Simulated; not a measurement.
# Co3SbS4Pd4As8, PBE: a self-consistent calculation at fixed positions

Program: an electronic-structure code (development build), plane waves with its own PAW datasets. The cell is a stack of two films. It was generated, and needn't be a real material.

## Input

Lengths are in Å, energies in eV and positions fractional. Keys for the starting density, mixing and convergence are left out.

```yaml
crystal:
  lattice:
    - [6.018806, -0.082975, -0.104182]
    - [0.106137, -8.031722, 0.18735]
    - [-0.123694, -0.173896, 7.637077]
  atoms:
    - { symbol: Co, position: [0.222652, 0.61862, 0.266653] }
    - { symbol: Co, position: [0.723194, 0.365167, 0.247255] }
    - { symbol: Co, position: [0.721214, 0.884052, 0.265793] }
    - { symbol: Sb, position: [0.214269, 0.114933, 0.25302] }
    - { symbol: S, position: [0.891693, 0.628719, 0.174359] }
    - { symbol: S, position: [0.385211, 0.382451, 0.153632] }
    - { symbol: S, position: [0.863507, 0.130838, 0.136742] }
    - { symbol: S, position: [0.391664, 0.874985, 0.146705] }
    - { symbol: Pd, position: [0.478872, 0.717731, 0.628733] }
    - { symbol: Pd, position: [0.991911, 0.462513, 0.922807] }
    - { symbol: Pd, position: [0.996513, 0.934377, 0.937766] }
    - { symbol: Pd, position: [0.499805, 0.214964, 0.62237] }
    - { symbol: As, position: [0.896529, 0.083301, 0.651119] }
    - { symbol: As, position: [0.589821, 0.474081, 0.46995] }
    - { symbol: As, position: [0.383953, 0.570294, 0.927082] }
    - { symbol: As, position: [0.120893, 0.692945, 0.509606] }
    - { symbol: As, position: [0.114494, 0.328329, 0.62505] }
    - { symbol: As, position: [0.369939, 0.955341, 0.801394] }
    - { symbol: As, position: [0.620856, 0.335603, 0.926216] }
    - { symbol: As, position: [0.871817, 0.701068, 0.764653] }
kpoints:
  mp_grid: { grid: [3, 3, 3], shift: [0.5, 0.5, 0.5] }
magnetization:
  spin_polarized: false
scf:
  occupations: { method: fermi_dirac }
  lower_state_search: "off"
hamiltonian:
  pseudopotentials: { kind: paw }
  xc: pbe
basis:
  ecutwfc: 420
```

## Result

- Free energy: -92206.9944 eV per cell, -4610.3497 eV per atom (its zero depends on the PAW datasets)
- Energy extrapolated to zero smearing: -92206.7587 eV per cell
- Valence electrons: 282
- k-points at the start of the run: 14
- Spin: not polarised

Electrons near each atom are the smooth valence density's integral over a sphere (radii in Å: Co 1.39, Sb 1.40, S 1.32, Pd 1.40, As 1.40). The spheres may overlap, only waves up to 11 Å⁻¹ are summed, and the values aren't ionic charges.

| Atom | Electrons |
|---|---|
| Co 1 | 17.20 |
| Co 2 | 17.23 |
| Co 3 | 16.51 |
| Sb 4 | 13.28 |
| S 5 | 5.47 |
| S 6 | 5.79 |
| S 7 | 5.66 |
| S 8 | 5.48 |
| Pd 9 | 17.55 |
| Pd 10 | 17.52 |
| Pd 11 | 17.43 |
| Pd 12 | 17.41 |
| As 13 | 13.98 |
| As 14 | 14.29 |
| As 15 | 14.29 |
| As 16 | 14.35 |
| As 17 | 14.00 |
| As 18 | 13.94 |
| As 19 | 14.32 |
| As 20 | 14.20 |

Long-wave Fourier components of the smooth valence density, as its integral over the cell times exp(-iG·r), in electrons:

| h k l | d, Å | Re | Im |
|---|---|---|---|
| 0 1 0 | 8.023 | -25.0 | 6.30 |
| 0 0 1 | 7.628 | 0.45 | 17.9 |
| 1 0 0 | 6.015 | -0.72 | -0.12 |
| 0 1 1 | 5.662 | 1.12 | 6.08 |
| 0 1 -1 | 5.403 | 2.59 | -7.06 |
| 1 1 0 | 4.879 | 28.7 | 11.9 |
| 1 0 -1 | 4.804 | 12.4 | 3.32 |
| 1 -1 0 | 4.749 | -4.75 | -7.04 |
| 1 0 1 | 4.646 | 23.4 | 6.06 |
| 1 -1 -1 | 4.134 | -4.06 | -10.6 |
| 1 1 1 | 4.111 | 9.50 | -10.7 |
| 1 1 -1 | 4.109 | -2.29 | 6.93 |
| 0 2 0 | 4.011 | 2.61 | 4.83 |
| 1 -1 1 | 3.936 | -0.99 | -6.70 |

This state isn't known to be the ground state.
